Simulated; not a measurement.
# SnB2O6Cd, a composed functional: a self-consistent calculation at fixed positions

Program: an electronic-structure code (development build), plane waves with its own PAW datasets. The cell is a known structure type with other elements put in, at an estimated volume, with no exact symmetry. It was generated, and needn't be a real material.

## Input

Lengths are in Å, energies in eV and positions fractional. Keys for the starting density, mixing and convergence are left out.

```yaml
crystal:
  lattice:
    - [2.35063325, 4.08578121, -0.02571899]
    - [-2.30754738, 4.06090551, -0.02832971]
    - [-2.31914892, 1.312347, 4.86566303]
  atoms:
    - { symbol: Sn, position: [0.499018, 0.997285, 0.498939] }
    - { symbol: B, position: [0.267499, 0.458267, 0.814279] }
    - { symbol: B, position: [0.727873, 0.540447, 0.190524] }
    - { symbol: O, position: [0.527001, 0.236105, 0.737614] }
    - { symbol: O, position: [0.230412, 0.781143, 0.736781] }
    - { symbol: O, position: [0.974853, 0.495982, 0.735079] }
    - { symbol: O, position: [0.478825, 0.76, 0.266123] }
    - { symbol: O, position: [0.759445, 0.212448, 0.264186] }
    - { symbol: O, position: [0.025258, 0.497144, 0.263732] }
    - { symbol: Cd, position: [0.00438, 0.00276, 0.002806] }
kpoints:
  mp_grid: { grid: [5, 5, 4], shift: [0.0, 0.0, 0.5] }
magnetization:
  spin_polarized: false
scf:
  occupations: { method: fermi_dirac }
  lower_state_search: "off"
hamiltonian:
  pseudopotentials: { kind: paw }
  xc: { exchange: r2scan, correlation: pbesol }
basis:
  ecutwfc: 500
```

## Result

- Free energy: -18061.0439 eV per cell, -1806.1044 eV per atom (its zero depends on the PAW datasets)
- Energy extrapolated to zero smearing: -18061.0439 eV per cell
- Valence electrons: 76
- k-points at the start of the run: 50
- Spin: not polarised

Electrons near each atom are the smooth valence density's integral over a sphere (radii in Å: Sn 1.40, B 1.15, O 0.95, Cd 1.40). The spheres may overlap, only waves up to 11 Å⁻¹ are summed, and the values aren't ionic charges.

| Atom | Electrons |
|---|---|
| Sn 1 | 12.44 |
| B 2 | 5.92 |
| B 3 | 5.89 |
| O 4 | 6.00 |
| O 5 | 6.04 |
| O 6 | 6.02 |
| O 7 | 6.05 |
| O 8 | 6.02 |
| O 9 | 6.01 |
| Cd 10 | 19.24 |

Long-wave Fourier components of the smooth valence density, as its integral over the cell times exp(-iG·r), in electrons:

| h k l | d, Å | Re | Im |
|---|---|---|---|
| 0 0 1 | 4.876 | 4.60 | -0.36 |
| 1 1 0 | 3.937 | 6.42 | -0.60 |
| 1 0 0 | 3.908 | 6.55 | -0.28 |
| 0 1 1 | 3.873 | 6.49 | -0.90 |
| 1 0 -1 | 3.560 | 14.3 | -0.60 |
| 1 1 1 | 3.538 | 14.0 | -0.41 |
| 0 1 0 | 3.538 | 14.0 | -0.28 |
| 1 1 -1 | 2.739 | 27.9 | -0.23 |
| 1 0 1 | 2.710 | 27.4 | -0.22 |
| 0 1 2 | 2.696 | 27.4 | -0.23 |
| 0 0 2 | 2.438 | -6.09 | -0.11 |
| 1 0 -2 | 2.380 | 4.20 | 0.22 |
| 0 1 -1 | 2.375 | 4.32 | -0.07 |
| 1 1 2 | 2.361 | 4.31 | -1.28 |

This state isn't known to be the ground state.
